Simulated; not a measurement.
# Pr4Hg4, PBE: a self-consistent calculation at fixed positions

Program: an electronic-structure code (development build), plane waves with its own PAW datasets. The cell is a slab in vacuum. It was generated, and needn't be a real material.

## Input

Lengths are in Å, energies in eV and positions fractional. Keys for the starting density, mixing and convergence are left out.

```yaml
crystal:
  lattice:
    - [8.476727, 0.0, 0.0]
    - [-0.00213, 3.800796, 0.0]
    - [0.0, 0.0, 17.211218]
  atoms:
    - { symbol: Pr, position: [0.596777, 0.449103, 0.025212] }
    - { symbol: Pr, position: [0.011613, 0.61797, 0.119523] }
    - { symbol: Pr, position: [0.396516, 0.395636, 0.210155] }
    - { symbol: Pr, position: [0.767976, 0.485967, 0.322262] }
    - { symbol: Hg, position: [0.289916, 0.066882, 0.061047] }
    - { symbol: Hg, position: [0.716407, 0.829356, 0.182988] }
    - { symbol: Hg, position: [0.092266, 0.956517, 0.246784] }
    - { symbol: Hg, position: [0.458927, 0.952979, 0.386409] }
kpoints:
  mp_grid: { grid: [2, 5, 1], shift: [0.5, 0.5, 0.0] }
magnetization:
  spin_polarized: false
scf:
  occupations: { method: fermi_dirac }
  lower_state_search: "off"
hamiltonian:
  pseudopotentials: { kind: paw }
  xc: pbe
basis:
  ecutwfc: 420
```

## Result

- Free energy: -82987.7924 eV per cell, -10373.4741 eV per atom (its zero depends on the PAW datasets)
- Energy extrapolated to zero smearing: -82986.7085 eV per cell
- Valence electrons: 132
- k-points at the start of the run: 5
- Spin: not polarised

Electrons near each atom are the smooth valence density's integral over a sphere (radii in Å: Pr 1.40, Hg 1.40). The spheres may overlap, only waves up to 11 Å⁻¹ are summed, and the values aren't ionic charges.

| Atom | Electrons |
|---|---|
| Pr 1 | 10.40 |
| Pr 2 | 10.54 |
| Pr 3 | 10.42 |
| Pr 4 | 10.44 |
| Hg 5 | 18.66 |
| Hg 6 | 18.77 |
| Hg 7 | 18.71 |
| Hg 8 | 18.49 |

Long-wave Fourier components of the smooth valence density, as its integral over the cell times exp(-iG·r), in electrons:

| h k l | d, Å | Re | Im |
|---|---|---|---|
| 0 0 1 | 17.211 | 31.1 | -92.1 |
| 0 0 2 | 8.606 | -20.6 | -20.9 |
| 1 0 0 | 8.477 | -16.8 | -4.91 |
| 1 0 1 | 7.604 | 4.93 | -3.83 |
| 1 0 -1 | 7.604 | 3.94 | -9.57 |
| 1 0 2 | 6.039 | -23.4 | -24.6 |
| 1 0 -2 | 6.039 | -14.2 | 4.04 |
| 0 0 3 | 5.737 | 4.27 | -10.8 |
| 1 0 3 | 4.751 | -24.2 | 15.2 |
| 1 0 -3 | 4.751 | -4.09 | -27.6 |
| 0 0 4 | 4.303 | 0.32 | -1.66 |
| 2 0 0 | 4.238 | -3.05 | -4.82 |
| 2 0 1 | 4.115 | -21.2 | -6.57 |
| 2 0 -1 | 4.115 | -10.7 | -10.7 |

This state isn't known to be the ground state.
